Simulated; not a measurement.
# MnPt3, RPBE with spin-orbit coupling: a self-consistent calculation at fixed positions

Program: an electronic-structure code (development build), plane waves with its own PAW datasets. The cell is strained, with displaced atoms. It was generated, and needn't be a real material.

## Input

Lengths are in Å, energies in eV and positions fractional. Keys for the starting density, mixing and convergence are left out.

```yaml
crystal:
  lattice:
    - [3.985836, -0.031783, -0.006126]
    - [-0.031783, 3.966133, 0.004333]
    - [-0.006126, 0.004333, 3.970158]
  atoms:
    - { symbol: Mn, position: [0.009815, 0.975825, 0.005288], spin: 4.5, spin_axis: [-0.00154, 0.00109, 1.0] }
    - { symbol: Pt, position: [0.984485, 0.496143, 0.52949] }
    - { symbol: Pt, position: [0.509277, 0.997364, 0.509906] }
    - { symbol: Pt, position: [0.534414, 0.517244, 0.970453] }
kpoints:
  mp_grid: { grid: [5, 5, 5], shift: [0.0, 0.5, 0.0] }
magnetization:
  noncollinear: true
  spin_orbit: true
scf:
  occupations: { method: fermi_dirac }
hamiltonian:
  pseudopotentials: { kind: paw_fr }
  xc: rpbe
basis:
  ecutwfc: 420
```

## Result

- Free energy: -41618.7276 eV per cell, -10404.6819 eV per atom (its zero depends on the PAW datasets)
- Energy extrapolated to zero smearing: -41618.6701 eV per cell
- Valence electrons: 69
- k-points at the start of the run: 125
- Spin: spinor wavefunctions
- Total spin moment of the cell: about (2.3, -1.1, 3.4) μB

Electrons near each atom are the smooth valence density's integral over a sphere (radii in Å: Mn 1.40, Pt 1.40). The spheres may overlap, only waves up to 11 Å⁻¹ are summed, and the values aren't ionic charges. The spin moments are the program's own, under a smooth weight round each atom that overlaps its neighbours', so an atom can show some of a neighbour's spin and they needn't add up to the total.

| Atom | Electrons | Spin moment (x, y, z), μB |
|---|---|---|
| Mn 1 | 14.25 | 1.94, -0.91, 2.85 |
| Pt 2 | 17.05 | 0.06, -0.03, 0.09 |
| Pt 3 | 17.01 | 0.06, -0.03, 0.10 |
| Pt 4 | 17.07 | 0.06, -0.03, 0.09 |

Long-wave Fourier components of the smooth valence density, as its integral over the cell times exp(-iG·r), in electrons:

| h k l | d, Å | Re | Im |
|---|---|---|---|
| 1 0 0 | 3.985 | -1.17 | 4.21 |
| 0 0 1 | 3.970 | -1.39 | 5.35 |
| 0 1 0 | 3.966 | -1.45 | 3.16 |
| 1 -1 0 | 2.834 | -0.50 | -3.21 |
| 1 0 -1 | 2.817 | 0.96 | 0.90 |
| 0 1 1 | 2.809 | -0.40 | -0.75 |
| 1 0 1 | 2.808 | -0.31 | -0.94 |
| 0 1 -1 | 2.803 | -0.16 | 6.08 |
| 1 1 0 | 2.789 | -0.71 | -3.12 |
| 1 -1 -1 | 2.311 | 31.7 | -1.90 |
| 1 -1 1 | 2.303 | 31.9 | -3.44 |
| 1 1 -1 | 2.283 | 30.5 | -0.25 |
| 1 1 1 | 2.281 | 31.8 | -1.91 |
| 2 0 0 | 1.993 | 25.6 | -3.07 |

This state isn't known to be the ground state.
